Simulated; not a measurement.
# I2Zn2Sn2, PBE0: a self-consistent calculation at fixed positions

Program: an electronic-structure code (development build), plane waves with its own PAW datasets. The cell is a known structure type with other elements put in, then strained and with its atoms displaced. It was generated, and needn't be a real material.

## Input

Lengths are in Å, energies in eV and positions fractional. Keys for the starting density, mixing and convergence are left out.

```yaml
crystal:
  lattice:
    - [4.917065, 0.08899, 0.112361]
    - [-2.381465, 4.280229, -0.054901]
    - [0.184123, 0.002422, 8.024441]
  atoms:
    - { symbol: I, position: [0.033921, 0.042676, 0.227705] }
    - { symbol: I, position: [0.024172, 0.05009, 0.730818] }
    - { symbol: Zn, position: [0.27628, 0.754328, 0.054284] }
    - { symbol: Zn, position: [0.603829, 0.284185, 0.482652] }
    - { symbol: Sn, position: [0.305979, 0.648038, 0.496297] }
    - { symbol: Sn, position: [0.637328, 0.250897, 0.957834] }
kpoints:
  mp_grid: { grid: [3, 3, 1], shift: [0, 0, 0] }
magnetization:
  spin_polarized: false
scf:
  occupations: { method: fermi_dirac, width: 0.0448 }
hamiltonian:
  pseudopotentials: { kind: paw }
  xc: pbe0
basis:
  ecutwfc: 420
```

## Result

The hybrid ran on the mesh above. Its free energy and density were then corrected to a 4×4×3 mesh, by adding the change that a PBE run showed between the two meshes.

- Free energy: -33724.5814 eV per cell, -5620.7636 eV per atom (its zero depends on the PAW datasets)
- Valence electrons: 86
- k-points at the start of the run: 5
- Spin: not polarised

Electrons near each atom are the smooth valence density's integral over a sphere (radii in Å: I 1.40, Zn 1.40, Sn 1.40). The spheres may overlap, only waves up to 11 Å⁻¹ are summed, and the values aren't ionic charges.

| Atom | Electrons |
|---|---|
| I 1 | 15.10 |
| I 2 | 15.06 |
| Zn 3 | 11.27 |
| Zn 4 | 11.04 |
| Sn 5 | 12.07 |
| Sn 6 | 12.17 |

Long-wave Fourier components of the smooth valence density, as its integral over the cell times exp(-iG·r), in electrons:

| h k l | d, Å | Re | Im |
|---|---|---|---|
| 0 0 1 | 8.018 | -0.74 | -1.91 |
| 1 0 0 | 4.337 | 5.59 | -10.2 |
| 0 1 0 | 4.323 | 16.7 | -9.20 |
| 1 -1 0 | 4.206 | -1.86 | -2.91 |
| 0 0 2 | 4.009 | 11.7 | -4.80 |
| 1 0 1 | 3.881 | -1.90 | 1.53 |
| 0 1 -1 | 3.806 | 2.84 | 0.98 |
| 0 1 1 | 3.804 | 13.6 | 1.17 |
| 1 -1 1 | 3.787 | -6.32 | -2.90 |
| 1 0 -1 | 3.752 | 8.74 | 1.56 |
| 1 -1 -1 | 3.665 | -6.33 | -6.07 |
| 1 0 2 | 3.005 | -44.3 | -8.70 |
| 1 -1 2 | 2.961 | -33.5 | -10.4 |
| 0 1 -2 | 2.940 | -33.9 | 9.33 |

This state isn't known to be the ground state.
